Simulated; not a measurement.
# O15W4Co4, PBE: a self-consistent calculation at fixed positions

Program: an electronic-structure code (development build), plane waves with its own PAW datasets. The cell is a crystal's, with a point defect. It was generated, and needn't be a real material.

## Input

Lengths are in Å, energies in eV and positions fractional. Keys for the starting density, mixing and convergence are left out.

```yaml
crystal:
  lattice:
    - [9.438151, -0.023238, -0.065129]
    - [-0.01415, 5.729841, -0.002121]
    - [-0.034529, -0.001847, 4.988687]
  atoms:
    - { symbol: O, position: [0.128815, 0.372173, 0.39064] }
    - { symbol: O, position: [0.62778, 0.376477, 0.400633] }
    - { symbol: O, position: [0.870976, 0.375235, 0.092851] }
    - { symbol: O, position: [0.373848, 0.626087, 0.602546] }
    - { symbol: O, position: [0.875585, 0.62389, 0.605116] }
    - { symbol: O, position: [0.127452, 0.635021, 0.897855] }
    - { symbol: O, position: [0.625063, 0.627479, 0.887988] }
    - { symbol: W, position: [0.997058, 0.186954, 0.227909] }
    - { symbol: W, position: [0.498747, 0.174186, 0.253074] }
    - { symbol: W, position: [0.999675, 0.827677, 0.753616] }
    - { symbol: W, position: [0.499829, 0.828893, 0.752431] }
    - { symbol: O, position: [0.113968, 0.108366, 0.94178] }
    - { symbol: O, position: [0.608418, 0.105744, 0.938408] }
    - { symbol: O, position: [0.39285, 0.113934, 0.563673] }
    - { symbol: O, position: [0.887873, 0.107468, 0.563468] }
    - { symbol: O, position: [0.393292, 0.896251, 0.073062] }
    - { symbol: O, position: [0.8907, 0.89093, 0.062256] }
    - { symbol: O, position: [0.110768, 0.889479, 0.434286] }
    - { symbol: O, position: [0.603251, 0.894868, 0.433771] }
    - { symbol: Co, position: [0.243799, 0.665751, 0.260835] }
    - { symbol: Co, position: [0.749919, 0.670945, 0.248398] }
    - { symbol: Co, position: [0.249802, 0.336649, 0.759444] }
    - { symbol: Co, position: [0.751229, 0.331462, 0.743536] }
kpoints:
  mp_grid: { grid: [2, 3, 4], shift: [0.0, 0.5, 0.0] }
magnetization:
  spin_polarized: false
scf:
  occupations: { method: fermi_dirac }
  lower_state_search: "off"
hamiltonian:
  pseudopotentials: { kind: paw }
  xc: pbe
total_charge: 1
basis:
  ecutwfc: 420
```

## Result

- Free energy: -70560.5747 eV per cell, -3067.8511 eV per atom (its zero depends on the PAW datasets)
- Energy extrapolated to zero smearing: -70560.2689 eV per cell
- Valence electrons: 213
- k-points at the start of the run: 14
- Spin: not polarised

Electrons near each atom are the smooth valence density's integral over a sphere (radii in Å: O 0.95, W 1.40, Co 1.39). The spheres may overlap, only waves up to 11 Å⁻¹ are summed, and the values aren't ionic charges.

| Atom | Electrons |
|---|---|
| O 1 | 5.72 |
| O 2 | 5.70 |
| O 3 | 5.79 |
| O 4 | 5.71 |
| O 5 | 5.72 |
| O 6 | 5.74 |
| O 7 | 5.73 |
| W 8 | 13.55 |
| W 9 | 13.00 |
| W 10 | 13.54 |
| W 11 | 13.55 |
| O 12 | 5.77 |
| O 13 | 5.72 |
| O 14 | 5.74 |
| O 15 | 5.68 |
| O 16 | 5.72 |
| O 17 | 5.76 |
| O 18 | 5.69 |
| O 19 | 5.72 |
| Co 20 | 16.35 |
| Co 21 | 16.29 |
| Co 22 | 16.23 |
| Co 23 | 16.41 |

Long-wave Fourier components of the smooth valence density, as its integral over the cell times exp(-iG·r), in electrons:

| h k l | d, Å | Re | Im |
|---|---|---|---|
| 1 0 0 | 9.437 | 4.34 | 4.08 |
| 0 1 0 | 5.730 | -2.89 | 3.73 |
| 0 0 1 | 4.988 | -3.16 | 3.23 |
| 1 -1 0 | 4.909 | -6.98 | 0.21 |
| 1 1 0 | 4.887 | -1.15 | -4.24 |
| 2 0 0 | 4.719 | -10.3 | -5.71 |
| 1 0 -1 | 4.436 | 3.50 | 5.17 |
| 1 0 1 | 4.385 | 6.56 | 0.20 |
| 0 1 -1 | 3.764 | -7.07 | 3.54 |
| 0 1 1 | 3.761 | 14.9 | -1.05 |
| 2 -1 0 | 3.651 | 50.4 | 3.54 |
| 2 1 0 | 3.634 | 47.0 | 3.92 |
| 1 -1 -1 | 3.510 | -1.15 | -2.35 |
| 1 1 -1 | 3.505 | 0.85 | -6.46 |

This state isn't known to be the ground state.
